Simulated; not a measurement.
# Ag4Ni4O8, PBE +U: a self-consistent calculation at fixed positions

Program: an electronic-structure code (development build), plane waves with its own PAW datasets. The cell is a known structure type with other elements put in, at an estimated volume. It was generated, and needn't be a real material.

## Input

Lengths are in Å, energies in eV and positions fractional. Keys for the starting density, mixing and convergence are left out.

```yaml
crystal:
  lattice:
    - [5.24281036, 0.0, 0.0]
    - [0.0, 6.73761505, 0.0]
    - [0.0, 0.0, 5.15514343]
  atoms:
    - { symbol: Ag, position: [0.4498, 0.1246, 0.4947] }
    - { symbol: Ag, position: [0.5502, 0.8754, 0.9947] }
    - { symbol: Ag, position: [0.0502, 0.6246, 0.9947] }
    - { symbol: Ag, position: [0.9498, 0.3754, 0.4947] }
    - { symbol: Ni, position: [0.0615, 0.1242, 0.996], spin: 2.0 }
    - { symbol: Ni, position: [0.9385, 0.8758, 0.496], spin: 2.0 }
    - { symbol: Ni, position: [0.4385, 0.6242, 0.496], spin: 2.0 }
    - { symbol: Ni, position: [0.5615, 0.3758, 0.996], spin: 2.0 }
    - { symbol: O, position: [0.3782, 0.1733, 0.9261] }
    - { symbol: O, position: [0.6218, 0.8267, 0.4261] }
    - { symbol: O, position: [0.1218, 0.6733, 0.4261] }
    - { symbol: O, position: [0.8782, 0.3267, 0.9261] }
    - { symbol: O, position: [0.0423, 0.0833, 0.3317] }
    - { symbol: O, position: [0.9577, 0.9167, 0.8317] }
    - { symbol: O, position: [0.4577, 0.5833, 0.8317] }
    - { symbol: O, position: [0.5423, 0.4167, 0.3317] }
kpoints:
  mp_grid: { grid: [4, 3, 4], shift: [0.0, 0.5, 0.0] }
magnetization:
  spin_polarized: true
scf:
  occupations: { method: fermi_dirac, width: 0.0196 }
hamiltonian:
  pseudopotentials: { kind: paw }
  xc: pbe
  hubbard:
    projectors: all-electron-ortho-atomic
    sites: [{ species: Ni, l: d, u: 3.73, j: 0.87 }]
total_charge: 1
basis:
  ecutwfc: 420
```

## Result

- Free energy: -58250.4638 eV per cell, -3640.6540 eV per atom (its zero depends on the PAW datasets)
- Energy extrapolated to zero smearing: -58250.4554 eV per cell
- Valence electrons: 195
- k-points at the start of the run: 26 (the crystal's symmetry wasn't imposed)
- Spin: collinear
- Total spin moment of the cell: about 0.0 μB

Electrons near each atom are the smooth valence density's integral over a sphere (radii in Å: Ag 1.40, Ni 1.38, O 0.95). The spheres may overlap, only waves up to 11 Å⁻¹ are summed, and the values aren't ionic charges. The spin moments are the program's own, from other spheres that don't overlap.

| Atom | Electrons | Spin moment, μB |
|---|---|---|
| Ag 1 | 18.02 | 0.01 |
| Ag 2 | 18.02 | -0.01 |
| Ag 3 | 18.02 | 0.01 |
| Ag 4 | 18.02 | -0.01 |
| Ni 5 | 19.65 | -1.52 |
| Ni 6 | 19.65 | 1.52 |
| Ni 7 | 19.65 | -1.52 |
| Ni 8 | 19.65 | 1.52 |
| O 9 | 5.80 | 0.00 |
| O 10 | 5.80 | 0.00 |
| O 11 | 5.80 | 0.00 |
| O 12 | 5.80 | 0.00 |
| O 13 | 5.78 | 0.02 |
| O 14 | 5.78 | -0.02 |
| O 15 | 5.78 | 0.02 |
| O 16 | 5.78 | -0.02 |

Long-wave Fourier components of the smooth valence density, as its integral over the cell times exp(-iG·r), in electrons:

| h k l | d, Å | Re | Im |
|---|---|---|---|
| 1 1 0 | 4.138 | 9.43 | 0.00 |
| 1 -1 0 | 4.138 | 9.43 | 0.00 |
| 0 1 1 | 4.094 | -1.15 | -11.2 |
| 0 1 -1 | 4.094 | 1.15 | -11.2 |
| 0 2 0 | 3.369 | -0.47 | 0.00 |
| 1 1 1 | 3.227 | -1.07 | -6.40 |
| 1 1 -1 | 3.227 | 1.07 | -6.40 |
| 1 -1 1 | 3.227 | -1.07 | -6.40 |
| 1 -1 -1 | 3.227 | 1.07 | -6.40 |
| 1 2 0 | 2.834 | -48.3 | 0.00 |
| 1 -2 0 | 2.834 | 48.3 | 0.00 |
| 2 0 0 | 2.621 | 87.0 | 0.00 |
| 0 0 2 | 2.578 | 95.4 | 31.8 |
| 1 2 1 | 2.484 | -12.8 | -71.6 |

This state isn't known to be the ground state.
